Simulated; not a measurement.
# F6Cs2Zr, Hartree-Fock: a self-consistent calculation at fixed positions

Program: an electronic-structure code (development build), plane waves with its own PAW datasets. The cell is a known structure type with other elements put in, then strained and with its atoms displaced. It was generated, and needn't be a real material.

## Input

Lengths are in Å, energies in eV and positions fractional. Keys for the starting density, mixing and convergence are left out.

```yaml
crystal:
  lattice:
    - [6.255322, 0.007368, -0.013628]
    - [-3.12128, 5.41023, -0.023266]
    - [-0.010663, -0.027177, 5.00216]
  atoms:
    - { symbol: F, position: [0.171079, 0.84059, 0.208206] }
    - { symbol: F, position: [0.165203, 0.336305, 0.21332] }
    - { symbol: F, position: [0.674081, 0.824369, 0.206198] }
    - { symbol: F, position: [0.817527, 0.157534, 0.796912] }
    - { symbol: F, position: [0.336862, 0.178323, 0.803876] }
    - { symbol: F, position: [0.843378, 0.678158, 0.802001] }
    - { symbol: Cs, position: [0.34331, 0.674012, 0.683984] }
    - { symbol: Cs, position: [0.673865, 0.335702, 0.322137] }
    - { symbol: Zr, position: [0.009172, 0.011298, 0.01177] }
kpoints:
  mp_grid: { grid: [2, 2, 2], shift: [0, 0, 0] }
magnetization:
  spin_polarized: false
scf:
  occupations: { method: fermi_dirac }
hamiltonian:
  pseudopotentials: { kind: paw }
  xc: hf
basis:
  ecutwfc: 420
```

## Result

The hybrid ran on the mesh above. Its free energy and density were then corrected to a 4×4×4 mesh, by adding the change that a PBE run showed between the two meshes.

- Free energy: -20162.5884 eV per cell, -2240.2876 eV per atom (its zero depends on the PAW datasets)
- Valence electrons: 72
- k-points at the start of the run: 8
- Spin: not polarised

Electrons near each atom are the smooth valence density's integral over a sphere (radii in Å: F 0.96, Cs 1.40, Zr 1.40). The spheres may overlap, only waves up to 11 Å⁻¹ are summed, and the values aren't ionic charges.

| Atom | Electrons |
|---|---|
| F 1 | 6.85 |
| F 2 | 6.86 |
| F 3 | 6.85 |
| F 4 | 6.84 |
| F 5 | 6.84 |
| F 6 | 6.85 |
| Cs 7 | 6.69 |
| Cs 8 | 6.69 |
| Zr 9 | 9.86 |

Long-wave Fourier components of the smooth valence density, as its integral over the cell times exp(-iG·r), in electrons:

| h k l | d, Å | Re | Im |
|---|---|---|---|
| 1 0 0 | 5.422 | 8.88 | 0.13 |
| 0 1 0 | 5.414 | 9.47 | -0.12 |
| 1 -1 0 | 5.411 | 9.72 | -0.03 |
| 0 0 1 | 5.002 | 14.8 | -0.84 |
| 0 1 -1 | 3.694 | 7.11 | -0.42 |
| 1 0 -1 | 3.693 | 13.8 | 1.18 |
| 1 -1 1 | 3.676 | 13.8 | -1.40 |
| 1 -1 -1 | 3.670 | 7.40 | 0.32 |
| 1 0 1 | 3.660 | 6.15 | -1.58 |
| 0 1 1 | 3.654 | 13.7 | -0.23 |
| 1 1 0 | 3.129 | 0.74 | 0.51 |
| 2 -1 0 | 3.128 | 0.90 | -0.92 |
| 1 -2 0 | 3.123 | 0.71 | -0.68 |
| 2 0 0 | 2.711 | -13.8 | -0.15 |

This state isn't known to be the ground state.
